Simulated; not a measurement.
# F2Ba2O2Pd, PBE: a self-consistent calculation at fixed positions

Program: an electronic-structure code (development build), plane waves with its own PAW datasets. The cell is strained, with displaced atoms. It was generated, and needn't be a real material.

## Input

Lengths are in Å, energies in eV and positions fractional. Keys for the starting density, mixing and convergence are left out.

```yaml
crystal:
  lattice:
    - [0.020793, 4.188011, 0.011752]
    - [4.120287, 0.020793, -0.006369]
    - [2.081345, 2.084465, -7.009493]
  atoms:
    - { symbol: F, position: [0.756636, 0.298772, 0.479663] }
    - { symbol: F, position: [0.288335, 0.769023, 0.519784] }
    - { symbol: Ba, position: [0.412492, 0.34945, 0.280442] }
    - { symbol: Ba, position: [0.663452, 0.619544, 0.736697] }
    - { symbol: O, position: [0.552884, 0.973024, 0.984095] }
    - { symbol: O, position: [0.998141, 0.427222, 0.980297] }
    - { symbol: Pd, position: [0.997918, 0.981312, 0.991133] }
kpoints:
  mp_grid: { grid: [5, 5, 3], shift: [0.5, 0.0, 0.5] }
magnetization:
  spin_polarized: true
  magnetic_field: -347.48
scf:
  occupations: { method: gaussian, width: 0.1166 }
hamiltonian:
  pseudopotentials: { kind: paw }
  xc: pbe
basis:
  ecutwfc: 420
```

## Result

- Free energy: -21629.6426 eV per cell, -3089.9489 eV per atom (its zero depends on the PAW datasets)
- Energy extrapolated to zero smearing: -21629.6360 eV per cell
- Valence electrons: 64
- k-points at the start of the run: 38
- Spin: collinear
- Total spin moment of the cell: about -0.1 μB

Electrons near each atom are the smooth valence density's integral over a sphere (radii in Å: F 0.96, Ba 1.40, O 0.95, Pd 1.40). The spheres may overlap, only waves up to 11 Å⁻¹ are summed, and the values aren't ionic charges. The spin moments are the program's own, from other spheres that don't overlap.

| Atom | Electrons | Spin moment, μB |
|---|---|---|
| F 1 | 6.73 | 0.00 |
| F 2 | 6.72 | 0.00 |
| Ba 3 | 7.43 | 0.00 |
| Ba 4 | 7.45 | 0.00 |
| O 5 | 5.67 | -0.01 |
| O 6 | 5.71 | -0.02 |
| Pd 7 | 17.77 | -0.04 |

Long-wave Fourier components of the smooth valence density, as the integral over the cell of the density times exp(-iG·r), in electrons:

| h k l | d, Å | Re | Im |
|---|---|---|---|
| 0 0 1 | 7.012 | 12.3 | 2.33 |
| 1 0 0 | 4.019 | 5.60 | 3.90 |
| 1 0 1 | 4.006 | 10.5 | 4.29 |
| 0 1 1 | 3.956 | 6.95 | 0.67 |
| 0 1 0 | 3.950 | 6.05 | -0.17 |
| 0 0 2 | 3.506 | 25.3 | 4.53 |
| 1 0 -1 | 3.128 | 17.9 | -0.12 |
| 1 0 2 | 3.111 | 13.8 | 1.60 |
| 0 1 2 | 3.096 | 20.2 | 0.92 |
| 0 1 -1 | 3.086 | 20.4 | -0.06 |
| 1 1 1 | 2.952 | -0.54 | 2.39 |
| 1 -1 0 | 2.922 | -1.05 | -0.07 |
| 1 1 0 | 2.722 | 12.1 | -3.41 |
| 1 1 2 | 2.719 | 11.4 | -3.57 |

This state isn't known to be the ground state.
